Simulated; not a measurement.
# Cs2Au2Ru2, a composed functional: a self-consistent calculation at fixed positions

Program: an electronic-structure code (development build), plane waves with its own PAW datasets. The cell is a known structure type with other elements put in, then strained and with its atoms displaced. It was generated, and needn't be a real material.

## Input

Lengths are in Å, energies in eV and positions fractional. Keys for the starting density, mixing and convergence are left out.

```yaml
crystal:
  lattice:
    - [5.808029, -0.014278, 0.005718]
    - [-0.012246, 4.96988, -0.016319]
    - [0.006602, -0.021971, 6.711078]
  atoms:
    - { symbol: Cs, position: [0.223507, 0.480523, 0.674378] }
    - { symbol: Cs, position: [0.760766, 0.451403, 0.290033] }
    - { symbol: Au, position: [0.014148, 0.043152, 0.017715] }
    - { symbol: Au, position: [0.545235, 0.996198, 0.995745] }
    - { symbol: Ru, position: [0.228496, 0.977871, 0.274311] }
    - { symbol: Ru, position: [0.739151, 0.01371, 0.702634] }
kpoints:
  mp_grid: { grid: [3, 4, 3], shift: [0.5, 0.0, 0.0] }
magnetization:
  spin_polarized: false
scf:
  occupations: { method: fermi_dirac }
  lower_state_search: "off"
hamiltonian:
  pseudopotentials: { kind: paw }
  xc: { exchange: r2scan, correlation: pbe }
basis:
  ecutwfc: 500
```

## Result

- Free energy: -49464.1748 eV per cell, -8244.0291 eV per atom (its zero depends on the PAW datasets)
- Energy extrapolated to zero smearing: -49463.9497 eV per cell
- Valence electrons: 88
- k-points at the start of the run: 19
- Spin: not polarised

Electrons near each atom are the smooth valence density's integral over a sphere (radii in Å: Cs 1.40, Au 1.40, Ru 1.40). The spheres may overlap, only waves up to 11 Å⁻¹ are summed, and the values aren't ionic charges.

| Atom | Electrons |
|---|---|
| Cs 1 | 6.70 |
| Cs 2 | 6.73 |
| Au 3 | 18.23 |
| Au 4 | 18.08 |
| Ru 5 | 15.28 |
| Ru 6 | 15.08 |

Long-wave Fourier components of the smooth valence density, as its integral over the cell times exp(-iG·r), in electrons:

| h k l | d, Å | Re | Im |
|---|---|---|---|
| 0 0 1 | 6.711 | 23.0 | -2.45 |
| 1 0 0 | 5.808 | 3.01 | 3.34 |
| 0 1 0 | 4.970 | 45.9 | -5.63 |
| 1 0 1 | 4.396 | -15.1 | -1.93 |
| 1 0 -1 | 4.388 | 15.0 | 6.20 |
| 0 1 -1 | 4.006 | 24.8 | -1.53 |
| 0 1 1 | 3.981 | 27.3 | -4.02 |
| 1 -1 0 | 3.785 | -3.12 | 6.86 |
| 1 1 0 | 3.767 | 2.63 | -0.93 |
| 0 0 2 | 3.356 | 0.70 | -6.17 |
| 1 -1 1 | 3.306 | -25.3 | 1.79 |
| 1 1 -1 | 3.290 | 26.1 | 2.48 |
| 1 -1 -1 | 3.288 | 27.4 | 6.01 |
| 1 1 1 | 3.280 | -27.3 | -9.26 |

This state isn't known to be the ground state.
